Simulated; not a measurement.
# Pt4As8, a composed functional: a self-consistent calculation at fixed positions

Program: an electronic-structure code (development build), plane waves with its own PAW datasets. The cell matches entry 9012408 of the Crystallography Open Database, at 0.998 times its volume per atom.

## Input

Lengths are in Å, energies in eV and positions fractional. Keys for the starting density, mixing and convergence are left out.

```yaml
crystal:
  lattice:
    - [5.96246, 0.0, 0.0]
    - [0.0, 5.96246, 0.0]
    - [0.0, 0.0, 5.96246]
  atoms:
    - { symbol: Pt, position: [0.0, 0.0, 0.0] }
    - { symbol: Pt, position: [0.5, 0.0, 0.5] }
    - { symbol: Pt, position: [0.5, 0.5, 0.0] }
    - { symbol: Pt, position: [0.0, 0.5, 0.5] }
    - { symbol: As, position: [0.383, 0.383, 0.383] }
    - { symbol: As, position: [0.117, 0.617, 0.883] }
    - { symbol: As, position: [0.883, 0.117, 0.617] }
    - { symbol: As, position: [0.617, 0.883, 0.117] }
    - { symbol: As, position: [0.617, 0.617, 0.617] }
    - { symbol: As, position: [0.883, 0.383, 0.117] }
    - { symbol: As, position: [0.117, 0.883, 0.383] }
    - { symbol: As, position: [0.383, 0.117, 0.883] }
kpoints:
  mp_grid: { grid: [3, 3, 3], shift: [0.0, 0.0, 0.0] }
magnetization:
  spin_polarized: false
scf:
  occupations: { method: fermi_dirac }
  lower_state_search: "off"
hamiltonian:
  pseudopotentials: { kind: paw }
  xc:
    exchange: { pbe: { weight: 1.0, kappa: 1.102, mu: 0.1369 } }
    correlation: lyp
basis:
  ecutwfc: 420
```

## Result

- Free energy: -88044.0423 eV per cell, -7337.0035 eV per atom (its zero depends on the PAW datasets)
- Energy extrapolated to zero smearing: -88044.0290 eV per cell
- Valence electrons: 192
- k-points at the start of the run: 4
- Spin: not polarised

Electrons near each atom are the smooth valence density's integral over a sphere (radii in Å: Pt 1.40, As 1.40). The spheres may overlap, only waves up to 11 Å⁻¹ are summed, and the values aren't ionic charges.

| Atom | Electrons |
|---|---|
| Pt 1 | 17.30 |
| Pt 2 | 17.30 |
| Pt 3 | 17.30 |
| Pt 4 | 17.30 |
| As 5 | 14.31 |
| As 6 | 14.31 |
| As 7 | 14.31 |
| As 8 | 14.31 |
| As 9 | 14.31 |
| As 10 | 14.31 |
| As 11 | 14.31 |
| As 12 | 14.31 |

Long-wave Fourier components of the smooth valence density, as its integral over the cell times exp(-iG·r), in electrons:

| h k l | d, Å | Re | Im |
|---|---|---|---|
| 1 1 1 | 3.442 | 13.0 | 0.00 |
| 1 1 -1 | 3.442 | 13.0 | 0.00 |
| 1 -1 1 | 3.442 | 13.0 | 0.00 |
| 1 -1 -1 | 3.442 | 13.0 | 0.00 |
| 0 0 2 | 2.981 | 51.2 | 0.00 |
| 0 2 0 | 2.981 | 51.2 | 0.00 |
| 2 0 0 | 2.981 | 51.2 | 0.00 |
| 0 2 1 | 2.667 | 49.3 | 0.00 |
| 0 2 -1 | 2.667 | -49.3 | 0.00 |
| 1 0 2 | 2.667 | 49.3 | 0.00 |
| 1 0 -2 | 2.667 | -49.3 | 0.00 |
| 2 1 0 | 2.667 | 49.3 | 0.00 |
| 2 -1 0 | 2.667 | -49.3 | 0.00 |
| 1 1 2 | 2.434 | -34.0 | 0.00 |

This state isn't known to be the ground state.
